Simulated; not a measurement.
# U2Na2O8, r2SCAN: a self-consistent calculation at fixed positions

Program: an electronic-structure code (development build), plane waves with its own PAW datasets. The cell matches entry 9001846 of the Crystallography Open Database, at 1.000 times its volume per atom.

## Input

Lengths are in Å, energies in eV and positions fractional. Keys for the starting density, mixing and convergence are left out.

```yaml
crystal:
  lattice:
    - [1.977, 1.14142, 5.88667]
    - [-3.954, 2.28284, 11.77334]
    - [0.0, -2.28284, 5.88667]
  atoms:
    - { symbol: U, position: [0.0, 0.0, 0.0], spin: 2.0 }
    - { symbol: U, position: [0.0, 0.5, 0.0], spin: 2.0 }
    - { symbol: Na, position: [0.5, 0.25, 0.5] }
    - { symbol: Na, position: [0.5, 0.75, 0.5] }
    - { symbol: O, position: [0.1069, 0.05345, 0.1069] }
    - { symbol: O, position: [0.1069, 0.55345, 0.1069] }
    - { symbol: O, position: [0.8931, 0.44655, 0.8931] }
    - { symbol: O, position: [0.8931, 0.94655, 0.8931] }
    - { symbol: O, position: [0.3488, 0.1744, 0.3488] }
    - { symbol: O, position: [0.3488, 0.6744, 0.3488] }
    - { symbol: O, position: [0.6512, 0.3256, 0.6512] }
    - { symbol: O, position: [0.6512, 0.8256, 0.6512] }
kpoints:
  mp_grid: { grid: [5, 3, 5], shift: [0.0, 0.0, 0.0] }
magnetization:
  spin_polarized: true
scf:
  occupations: { method: fermi_dirac }
hamiltonian:
  pseudopotentials: { kind: paw }
  xc: r2scan
basis:
  ecutwfc: 500
```

## Result

- Free energy: -35734.3226 eV per cell, -2977.8602 eV per atom (its zero depends on the PAW datasets)
- Energy extrapolated to zero smearing: -35734.2267 eV per cell
- Valence electrons: 94
- k-points at the start of the run: 24
- Spin: collinear
- Total spin moment of the cell: about 1.6 μB

Electrons near each atom are the smooth valence density's integral over a sphere (radii in Å: U 1.40, Na 1.40, O 0.95). The spheres may overlap, only waves up to 11 Å⁻¹ are summed, and the values aren't ionic charges. The spin moments are the program's own, from other spheres that don't overlap.

| Atom | Electrons | Spin moment, μB |
|---|---|---|
| U 1 | 11.64 | 0.01 |
| U 2 | 11.64 | 0.01 |
| Na 3 | 8.27 | 0.00 |
| Na 4 | 8.27 | 0.00 |
| O 5 | 5.76 | 0.07 |
| O 6 | 5.76 | 0.07 |
| O 7 | 5.76 | 0.07 |
| O 8 | 5.76 | 0.07 |
| O 9 | 5.66 | 0.32 |
| O 10 | 5.66 | 0.32 |
| O 11 | 5.66 | 0.32 |
| O 12 | 5.66 | 0.32 |

Long-wave Fourier components of the smooth valence density, as the integral over the cell of the density times exp(-iG·r), in electrons:

| h k l | d, Å | Re | Im |
|---|---|---|---|
| 1 2 1 | 5.887 | 16.6 | 0.00 |
| 0 2 0 | 3.362 | 2.70 | 0.00 |
| 0 0 1 | 3.362 | 2.70 | 0.00 |
| 1 0 0 | 3.362 | 2.70 | 0.00 |
| 1 0 1 | 3.193 | 23.7 | 0.00 |
| 1 2 0 | 3.193 | 23.7 | 0.00 |
| 0 2 1 | 3.193 | 23.7 | 0.00 |
| 2 4 2 | 2.943 | 26.9 | 0.00 |
| 1 4 1 | 2.706 | -6.53 | 0.00 |
| 1 2 2 | 2.706 | -6.53 | 0.00 |
| 2 2 1 | 2.706 | -6.53 | 0.00 |
| 2 2 2 | 2.458 | -20.6 | 0.00 |
| 1 4 2 | 2.458 | -20.6 | 0.00 |
| 2 4 1 | 2.458 | -20.6 | 0.00 |

This state isn't known to be the ground state. An open f shell has many self-consistent states, and a run often ends in a higher one.
